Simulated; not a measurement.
# YPd2Sn, PBE: a self-consistent calculation at fixed positions

Program: an electronic-structure code (development build), plane waves with its own PAW datasets. The cell matches entry 1523933 of the Crystallography Open Database, at 0.993 times its volume per atom.

## Input

Lengths are in Å, energies in eV and positions fractional. Keys for the starting density, mixing and convergence are left out.

```yaml
crystal:
  lattice:
    - [0.0, 3.35108, 3.35108]
    - [3.35108, 0.0, 3.35108]
    - [3.35108, 3.35108, 0.0]
  atoms:
    - { symbol: "Y", position: [0.5, 0.5, 0.5] }
    - { symbol: Pd, position: [0.25, 0.25, 0.25] }
    - { symbol: Pd, position: [0.75, 0.75, 0.75] }
    - { symbol: Sn, position: [0.0, 0.0, 0.0] }
kpoints:
  mp_grid: { grid: [5, 5, 5], shift: [0.0, 0.0, 0.0] }
magnetization:
  spin_polarized: false
scf:
  occupations: { method: fermi_dirac }
  lower_state_search: "off"
hamiltonian:
  pseudopotentials: { kind: paw }
  xc: pbe
basis:
  ecutwfc: 420
```

## Result

- Free energy: -23822.0098 eV per cell, -5955.5025 eV per atom (its zero depends on the PAW datasets)
- Energy extrapolated to zero smearing: -23821.9741 eV per cell
- Valence electrons: 61
- k-points at the start of the run: 10
- Spin: not polarised

Electrons near each atom are the smooth valence density's integral over a sphere (radii in Å: Y 1.40, Pd 1.40, Sn 1.40). The spheres may overlap, only waves up to 11 Å⁻¹ are summed, and the values aren't ionic charges.

| Atom | Electrons |
|---|---|
| Y 1 | 9.00 |
| Pd 2 | 17.36 |
| Pd 3 | 17.36 |
| Sn 4 | 12.33 |

Long-wave Fourier components of the smooth valence density, as its integral over the cell times exp(-iG·r), in electrons:

| h k l | d, Å | Re | Im |
|---|---|---|---|
| 0 0 1 | 3.869 | 3.08 | 0.00 |
| 0 1 0 | 3.869 | 3.08 | 0.00 |
| 1 0 0 | 3.869 | 3.08 | 0.00 |
| 1 1 1 | 3.869 | 3.08 | 0.00 |
| 0 1 1 | 3.351 | -10.5 | 0.00 |
| 1 0 1 | 3.351 | -10.5 | 0.00 |
| 1 1 0 | 3.351 | -10.5 | 0.00 |
| 1 2 1 | 2.370 | 28.7 | 0.00 |
| 2 1 1 | 2.370 | 28.7 | 0.00 |
| 0 1 -1 | 2.370 | 28.7 | 0.00 |
| 1 0 -1 | 2.370 | 28.7 | 0.00 |
| 1 1 2 | 2.370 | 28.7 | 0.00 |
| 1 -1 0 | 2.370 | 28.7 | 0.00 |
| 0 1 2 | 2.021 | 2.38 | 0.00 |

This state isn't known to be the ground state.
